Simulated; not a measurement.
# O8Te2Se2, revPBE: a self-consistent calculation at fixed positions

Program: an electronic-structure code (development build), plane waves with its own PAW datasets. The cell matches entry 1529799 of the Crystallography Open Database, at 1.048 times its volume per atom.

## Input

Lengths are in Å, energies in eV and positions fractional. Keys for the starting density, mixing and convergence are left out.

```yaml
crystal:
  lattice:
    - [4.425303, 0.0, 0.0]
    - [-0.084361, 6.807093, 0.0]
    - [-2.16595, -3.408641, 6.322758]
  atoms:
    - { symbol: O, position: [0.358, 0.786, 0.207] }
    - { symbol: Te, position: [0.3593, 0.113, 0.2257] }
    - { symbol: O, position: [0.832, 0.251, 0.494] }
    - { symbol: O, position: [0.695, 0.057, 0.1] }
    - { symbol: O, position: [0.353, 0.422, 0.22] }
    - { symbol: O, position: [0.84, 0.758, 0.508] }
    - { symbol: Se, position: [0.8841, 0.373, 0.7582] }
    - { symbol: Te, position: [0.6364, 0.8902, 0.7798] }
    - { symbol: O, position: [0.098, 0.958, 0.906] }
    - { symbol: O, position: [0.644, 0.578, 0.787] }
    - { symbol: O, position: [0.626, 0.195, 0.769] }
    - { symbol: Se, position: [0.6283, 0.6174, 0.2464] }
kpoints:
  mp_grid: { grid: [4, 3, 3], shift: [0.5, 0.5, 0.5] }
magnetization:
  spin_polarized: false
scf:
  occupations: { method: fermi_dirac }
  lower_state_search: "off"
hamiltonian:
  pseudopotentials: { kind: paw }
  xc: revpbe
basis:
  ecutwfc: 420
```

## Result

- Free energy: -29459.3528 eV per cell, -2454.9461 eV per atom (its zero depends on the PAW datasets)
- Energy extrapolated to zero smearing: -29459.3528 eV per cell
- Valence electrons: 112
- k-points at the start of the run: 18
- Spin: not polarised

Electrons near each atom are the smooth valence density's integral over a sphere (radii in Å: O 0.95, Te 1.40, Se 1.40). The spheres may overlap, only waves up to 11 Å⁻¹ are summed, and the values aren't ionic charges.

| Atom | Electrons |
|---|---|
| O 1 | 5.76 |
| Te 2 | 14.16 |
| O 3 | 5.74 |
| O 4 | 5.74 |
| O 5 | 5.80 |
| O 6 | 5.75 |
| Se 7 | 16.60 |
| Te 8 | 14.16 |
| O 9 | 5.74 |
| O 10 | 5.75 |
| O 11 | 5.79 |
| Se 12 | 16.72 |

Long-wave Fourier components of the smooth valence density, as the integral over the cell of the density times exp(-iG·r), in electrons:

| h k l | d, Å | Re | Im |
|---|---|---|---|
| 0 0 1 | 6.323 | 8.15 | -0.09 |
| 0 1 -1 | 5.996 | 4.32 | -0.81 |
| 0 1 0 | 5.992 | 4.42 | -1.11 |
| 1 0 0 | 4.178 | -19.4 | 27.4 |
| 1 0 -1 | 4.176 | 19.4 | -27.6 |
| 1 -1 0 | 3.731 | 0.01 | 0.11 |
| 1 1 -1 | 3.689 | 0.11 | 0.01 |
| 0 1 -2 | 3.585 | 13.9 | 1.57 |
| 0 1 1 | 3.582 | 13.5 | 1.62 |
| 0 2 -1 | 3.404 | 48.7 | 0.01 |
| 1 -1 1 | 3.215 | -8.94 | -18.4 |
| 1 -1 -1 | 3.212 | 8.67 | 19.4 |
| 1 1 0 | 3.187 | -8.27 | -18.2 |
| 1 1 -2 | 3.186 | 7.57 | 19.1 |

This state isn't known to be the ground state.
